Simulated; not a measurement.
# NiPtF6, PBE +U: a self-consistent calculation at fixed positions

Program: an electronic-structure code (development build), plane waves with its own PAW datasets. The cell is a crystal's, with a point defect. It was generated, and needn't be a real material.

## Input

Lengths are in Å, energies in eV and positions fractional. Keys for the starting density, mixing and convergence are left out.

```yaml
crystal:
  lattice:
    - [4.842706, -0.15744, 0.104734]
    - [-2.5577, 4.313935, -0.173236]
    - [-2.369928, 1.361365, 4.215147]
  atoms:
    - { symbol: Ni, position: [0.479486, 0.484617, 0.509317] }
    - { symbol: Pt, position: [0.215935, 0.083132, 0.821846] }
    - { symbol: F, position: [0.882279, 0.368596, 0.794426] }
    - { symbol: F, position: [0.629174, 0.770178, 0.764979] }
    - { symbol: F, position: [0.793358, 0.885665, 0.267623] }
    - { symbol: F, position: [0.113233, 0.639784, 0.242404] }
    - { symbol: F, position: [0.367243, 0.215423, 0.27739] }
    - { symbol: F, position: [0.029691, 0.031766, 0.016179] }
kpoints:
  mp_grid: { grid: [5, 5, 4], shift: [0.0, 0.5, 0.5] }
magnetization:
  spin_polarized: true
scf:
  occupations: { method: fermi_dirac }
hamiltonian:
  pseudopotentials: { kind: paw }
  xc: pbe
  hubbard:
    projectors: all-electron-ortho-atomic
    sites: [{ species: Ni, l: d, u_eff: 4.22 }]
basis:
  ecutwfc: 420
```

## Result

- Free energy: -23190.3118 eV per cell, -2898.7890 eV per atom (its zero depends on the PAW datasets)
- Energy extrapolated to zero smearing: -23190.2615 eV per cell
- Valence electrons: 78
- k-points at the start of the run: 50
- Spin: collinear
- Total spin moment of the cell: about 0.4 μB

Electrons near each atom are the smooth valence density's integral over a sphere (radii in Å: Ni 1.38, Pt 1.40, F 0.96). The spheres may overlap, only waves up to 11 Å⁻¹ are summed, and the values aren't ionic charges. The spin moments are the program's own, from other spheres that don't overlap.

| Atom | Electrons | Spin moment, μB |
|---|---|---|
| Ni 1 | 18.34 | 1.15 |
| Pt 2 | 18.57 | -0.09 |
| F 3 | 6.63 | -0.07 |
| F 4 | 6.65 | -0.02 |
| F 5 | 6.64 | 0.02 |
| F 6 | 6.66 | -0.02 |
| F 7 | 6.70 | -0.15 |
| F 8 | 7.41 | -0.29 |

Eigenvalues of the Hubbard occupation matrices (spin up; spin down):

- Ni 1 3d: 0.84 0.94 0.97 0.98 0.99; 0.21 0.40 0.96 0.98 0.99

Long-wave Fourier components of the smooth valence density, as its integral over the cell times exp(-iG·r), in electrons:

| h k l | d, Å | Re | Im |
|---|---|---|---|
| 0 0 1 | 4.300 | -2.58 | 6.15 |
| 0 1 0 | 4.082 | 0.73 | -4.87 |
| 1 -1 -1 | 4.011 | -8.95 | -7.39 |
| 1 0 0 | 3.903 | -3.78 | -9.63 |
| 1 -1 0 | 3.699 | 28.9 | -6.07 |
| 0 1 1 | 3.445 | 28.5 | 0.76 |
| 1 0 -1 | 3.439 | 21.9 | -1.72 |
| 0 1 -1 | 2.636 | 13.8 | -3.41 |
| 1 0 1 | 2.541 | 18.0 | -3.02 |
| 1 -1 -2 | 2.505 | 7.10 | -0.23 |
| 1 -2 -1 | 2.502 | 6.44 | -4.25 |
| 2 -1 -1 | 2.416 | -3.65 | 0.68 |
| 1 1 0 | 2.369 | 3.38 | -3.09 |
| 1 -1 1 | 2.281 | -7.46 | -0.31 |

This state isn't known to be the ground state.
